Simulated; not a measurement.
# O2LiCr, r2SCAN +U with spin-orbit coupling: a self-consistent calculation at fixed positions

Program: an electronic-structure code (development build), plane waves with its own PAW datasets. The cell is strained, with displaced atoms. It was generated, and needn't be a real material.

## Input

Lengths are in Å, energies in eV and positions fractional. Keys for the starting density, mixing and convergence are left out.

```yaml
crystal:
  lattice:
    - [2.93776, -0.055532, -0.033736]
    - [-1.516973, 2.479612, -0.031098]
    - [-0.023879, -1.726401, 4.900438]
  atoms:
    - { symbol: O, position: [0.229954, 0.446578, 0.724519] }
    - { symbol: O, position: [0.785477, 0.562309, 0.283808] }
    - { symbol: Li, position: [0.006291, 0.989932, 0.008559] }
    - { symbol: Cr, position: [0.502337, 0.987114, 0.492586], spin: 3, spin_axis: [-0.0046, -0.33227, 0.94317] }
kpoints:
  mp_grid: { grid: [7, 8, 4], shift: [0.5, 0.5, 0.0] }
magnetization:
  noncollinear: true
  spin_orbit: true
scf:
  occupations: { method: fermi_dirac }
hamiltonian:
  pseudopotentials: { kind: paw_fr }
  xc: r2scan
  hubbard:
    projectors: all-electron-ortho-atomic
    sites: [{ species: Cr, l: d, u_eff: 2.74 }]
basis:
  ecutwfc: 500
```

## Result

- Free energy: -4726.5911 eV per cell, -1181.6478 eV per atom (its zero depends on the PAW datasets)
- Energy extrapolated to zero smearing: -4726.5911 eV per cell
- Valence electrons: 29
- k-points at the start of the run: 224
- Spin: spinor wavefunctions
- Total spin moment of the cell: about (0.0, -1.0, 2.8) μB

Electrons near each atom are the smooth valence density's integral over a sphere (radii in Å: O 0.95, Li 1.40, Cr 1.40). The spheres may overlap, only waves up to 11 Å⁻¹ are summed, and the values aren't ionic charges. The spin moments are the program's own, under a smooth weight round each atom that overlaps its neighbours', so an atom can show some of a neighbour's spin and they needn't add up to the total.

| Atom | Electrons | Spin moment (x, y, z), μB |
|---|---|---|
| O 1 | 5.80 | 0.00, -0.11, 0.32 |
| O 2 | 5.86 | 0.00, -0.15, 0.42 |
| Li 3 | 3.25 | 0.00, -0.01, 0.02 |
| Cr 4 | 14.30 | -0.01, -0.88, 2.50 |

Eigenvalues of the Hubbard occupation matrices (spin and orbital together):

- Cr 4 3d: 0.08 0.09 0.09 0.22 0.25 0.30 0.32 0.99 0.99 0.99

Long-wave Fourier components of the smooth valence density, as the integral over the cell of the density times exp(-iG·r), in electrons:

| h k l | d, Å | Re | Im |
|---|---|---|---|
| 0 0 1 | 4.865 | -11.3 | -0.59 |
| 1 -1 0 | 2.524 | -4.99 | 0.56 |
| 0 0 2 | 2.432 | 2.45 | 0.95 |
| 0 1 -1 | 2.431 | -7.69 | -0.09 |
| 1 0 0 | 2.425 | -4.95 | 0.00 |
| 1 -1 1 | 2.417 | 1.90 | -0.30 |
| 1 0 -1 | 2.373 | 1.92 | -0.29 |
| 0 1 0 | 2.295 | 2.40 | 0.92 |
| 1 -1 -1 | 2.098 | 14.5 | -1.03 |
| 0 1 -2 | 2.071 | 14.8 | 0.33 |
| 1 0 1 | 2.011 | 13.9 | -0.36 |
| 1 0 -2 | 1.926 | -3.76 | 0.78 |
| 1 -1 2 | 1.925 | -3.90 | -0.35 |
| 0 1 1 | 1.841 | -1.73 | -0.90 |

This state isn't known to be the ground state.
